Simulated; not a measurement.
# Se4Gd2, PBE: a self-consistent calculation at fixed positions

Program: an electronic-structure code (development build), plane waves with its own PAW datasets. The cell is a known structure type with other elements put in, then strained and with its atoms displaced. It was generated, and needn't be a real material.

## Input

Lengths are in Å, energies in eV and positions fractional. Keys for the starting density, mixing and convergence are left out.

```yaml
crystal:
  lattice:
    - [4.086522, -0.015686, -0.003389]
    - [-0.015686, 4.184271, 0.061338]
    - [-0.006925, 0.125327, 8.622412]
  atoms:
    - { symbol: Se, position: [0.941661, 0.982672, 0.018769] }
    - { symbol: Se, position: [0.51356, 0.556278, 0.008754] }
    - { symbol: Se, position: [0.546108, 0.038864, 0.650579] }
    - { symbol: Se, position: [0.933619, 0.519461, 0.350564] }
    - { symbol: Gd, position: [0.493515, 0.034856, 0.270103] }
    - { symbol: Gd, position: [0.027912, 0.475127, 0.721411] }
kpoints:
  mp_grid: { grid: [5, 4, 2], shift: [0.0, 0.5, 0.0] }
magnetization:
  spin_polarized: false
scf:
  occupations: { method: fermi_dirac }
  lower_state_search: "off"
hamiltonian:
  pseudopotentials: { kind: paw }
  xc: pbe
basis:
  ecutwfc: 420
```

## Result

- Free energy: -40535.1179 eV per cell, -6755.8530 eV per atom (its zero depends on the PAW datasets)
- Energy extrapolated to zero smearing: -40534.2823 eV per cell
- Valence electrons: 100
- k-points at the start of the run: 20
- Spin: not polarised

Electrons near each atom are the smooth valence density's integral over a sphere (radii in Å: Se 1.40, Gd 1.40). The spheres may overlap, only waves up to 11 Å⁻¹ are summed, and the values aren't ionic charges.

| Atom | Electrons |
|---|---|
| Se 1 | 14.96 |
| Se 2 | 14.95 |
| Se 3 | 15.07 |
| Se 4 | 15.06 |
| Gd 5 | 15.82 |
| Gd 6 | 15.77 |

Long-wave Fourier components of the smooth valence density, as its integral over the cell times exp(-iG·r), in electrons:

| h k l | d, Å | Re | Im |
|---|---|---|---|
| 0 0 1 | 8.620 | 7.24 | -2.70 |
| 0 0 2 | 4.310 | -8.03 | -5.79 |
| 0 1 0 | 4.183 | 0.30 | -0.67 |
| 1 0 0 | 4.086 | -1.60 | 11.8 |
| 0 1 1 | 3.807 | 4.87 | 2.00 |
| 0 1 -1 | 3.721 | -1.75 | 12.1 |
| 1 0 -1 | 3.695 | -4.58 | -3.87 |
| 1 0 1 | 3.690 | 2.16 | 5.42 |
| 0 1 2 | 3.046 | -3.08 | -6.60 |
| 1 0 -2 | 2.967 | 0.67 | -7.53 |
| 1 0 2 | 2.963 | -0.89 | 16.4 |
| 0 1 -2 | 2.959 | 3.18 | 24.5 |
| 1 -1 0 | 2.934 | -19.0 | 1.27 |
| 1 1 0 | 2.912 | -20.5 | 4.71 |

This state isn't known to be the ground state.
